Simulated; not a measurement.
# SnTbPt, a composed functional: a self-consistent calculation at fixed positions

Program: an electronic-structure code (development build), plane waves with its own PAW datasets. The cell is a known structure type with other elements put in, then strained and with its atoms displaced. It was generated, and needn't be a real material.

## Input

Lengths are in Å, energies in eV and positions fractional. Keys for the starting density, mixing and convergence are left out.

```yaml
crystal:
  lattice:
    - [0.062791, 3.457047, 3.375384]
    - [3.430885, 0.050576, 3.387599]
    - [3.49579, 3.534167, -0.014328]
  atoms:
    - { symbol: Sn, position: [0.493767, 0.486021, 0.50133] }
    - { symbol: Tb, position: [0.995913, 0.990077, 0.997024] }
    - { symbol: Pt, position: [0.206022, 0.242585, 0.275484] }
kpoints:
  mp_grid: { grid: [5, 5, 5], shift: [0.0, 0.0, 0.0] }
magnetization:
  spin_polarized: false
scf:
  occupations: { method: fermi_dirac, width: 0.0155 }
  lower_state_search: "off"
hamiltonian:
  pseudopotentials: { kind: paw }
  xc: { exchange: { b88: 0.63, rpbe: 0.37 }, correlation: pbe }
basis:
  ecutwfc: 420
```

## Result

- Free energy: -28557.6046 eV per cell, -9519.2015 eV per atom (its zero depends on the PAW datasets)
- Energy extrapolated to zero smearing: -28557.6001 eV per cell
- Valence electrons: 51
- k-points at the start of the run: 63
- Spin: not polarised

Electrons near each atom are the smooth valence density's integral over a sphere (radii in Å: Sn 1.40, Tb 1.40, Pt 1.40). The spheres may overlap, only waves up to 11 Å⁻¹ are summed, and the values aren't ionic charges.

| Atom | Electrons |
|---|---|
| Sn 1 | 12.20 |
| Tb 2 | 16.84 |
| Pt 3 | 16.96 |

Long-wave Fourier components of the smooth valence density, as its integral over the cell times exp(-iG·r), in electrons:

| h k l | d, Å | Re | Im |
|---|---|---|---|
| 0 0 1 | 4.019 | 1.76 | -13.0 |
| 1 1 1 | 3.997 | 1.73 | 13.6 |
| 0 1 0 | 3.921 | 4.53 | -13.3 |
| 1 0 0 | 3.902 | 7.55 | -12.8 |
| 1 0 1 | 3.469 | 9.75 | -0.58 |
| 0 1 1 | 3.430 | 9.63 | 3.13 |
| 1 1 0 | 3.389 | 10.0 | -1.57 |
| 1 1 2 | 2.485 | 25.3 | 2.00 |
| 0 1 -1 | 2.433 | 24.6 | 2.81 |
| 2 1 1 | 2.414 | 23.7 | 5.91 |
| 1 0 -1 | 2.411 | 23.8 | 3.96 |
| 1 2 1 | 2.410 | 24.1 | 4.72 |
| 1 -1 0 | 2.395 | 24.2 | 1.25 |
| 1 0 2 | 2.111 | 2.97 | 7.26 |

This state isn't known to be the ground state.
